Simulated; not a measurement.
# SmO, r2SCAN: a self-consistent calculation at fixed positions

Program: an electronic-structure code (development build), plane waves with its own PAW datasets. The cell is strained, with displaced atoms. It was generated, and needn't be a real material.

## Input

Lengths are in Å, energies in eV and positions fractional. Keys for the starting density, mixing and convergence are left out.

```yaml
crystal:
  lattice:
    - [-0.00503, 2.449765, 2.473018]
    - [2.470848, -0.008234, 2.476222]
    - [2.461331, 2.443452, 0.001283]
  atoms:
    - { symbol: Sm, position: [0.043989, 0.98303, 0.008751] }
    - { symbol: O, position: [0.511874, 0.497579, 0.548253] }
kpoints:
  mp_grid: { grid: [6, 6, 6], shift: [0.0, 0.5, 0.0] }
magnetization:
  spin_polarized: false
scf:
  occupations: { method: fermi_dirac }
  lower_state_search: standard
hamiltonian:
  pseudopotentials: { kind: paw }
  xc: r2scan
basis:
  ecutwfc: 500
```

## Result

- Free energy: -8825.2889 eV per cell, -4412.6444 eV per atom (its zero depends on the PAW datasets)
- Energy extrapolated to zero smearing: -8825.2385 eV per cell
- Valence electrons: 22
- k-points at the start of the run: 108
- Spin: not polarised

Electrons near each atom are the smooth valence density's integral over a sphere (radii in Å: Sm 1.40, O 0.95). The spheres may overlap, only waves up to 11 Å⁻¹ are summed, and the values aren't ionic charges.

| Atom | Electrons |
|---|---|
| Sm 1 | 13.91 |
| O 2 | 5.72 |

Long-wave Fourier components of the smooth valence density, as its integral over the cell times exp(-iG·r), in electrons:

| h k l | d, Å | Re | Im |
|---|---|---|---|
| 0 1 0 | 2.854 | 3.88 | 0.81 |
| 1 0 0 | 2.849 | 3.62 | -1.93 |
| 1 1 1 | 2.841 | 3.98 | -0.29 |
| 0 0 1 | 2.839 | 4.09 | 0.84 |
| 1 1 0 | 2.474 | 10.9 | -1.42 |
| 0 1 1 | 2.469 | 10.8 | -0.76 |
| 1 0 1 | 2.451 | 10.2 | -3.70 |
| 1 2 1 | 1.749 | 6.13 | -1.30 |
| 1 0 -1 | 1.746 | 6.14 | -0.28 |
| 1 -1 0 | 1.744 | 5.99 | -1.65 |
| 0 1 -1 | 1.742 | 6.09 | 1.39 |
| 2 1 1 | 1.740 | 5.54 | -2.86 |
| 1 1 2 | 1.734 | 5.53 | -2.53 |
| 1 2 0 | 1.492 | 0.83 | -0.10 |

This state isn't known to be the ground state.
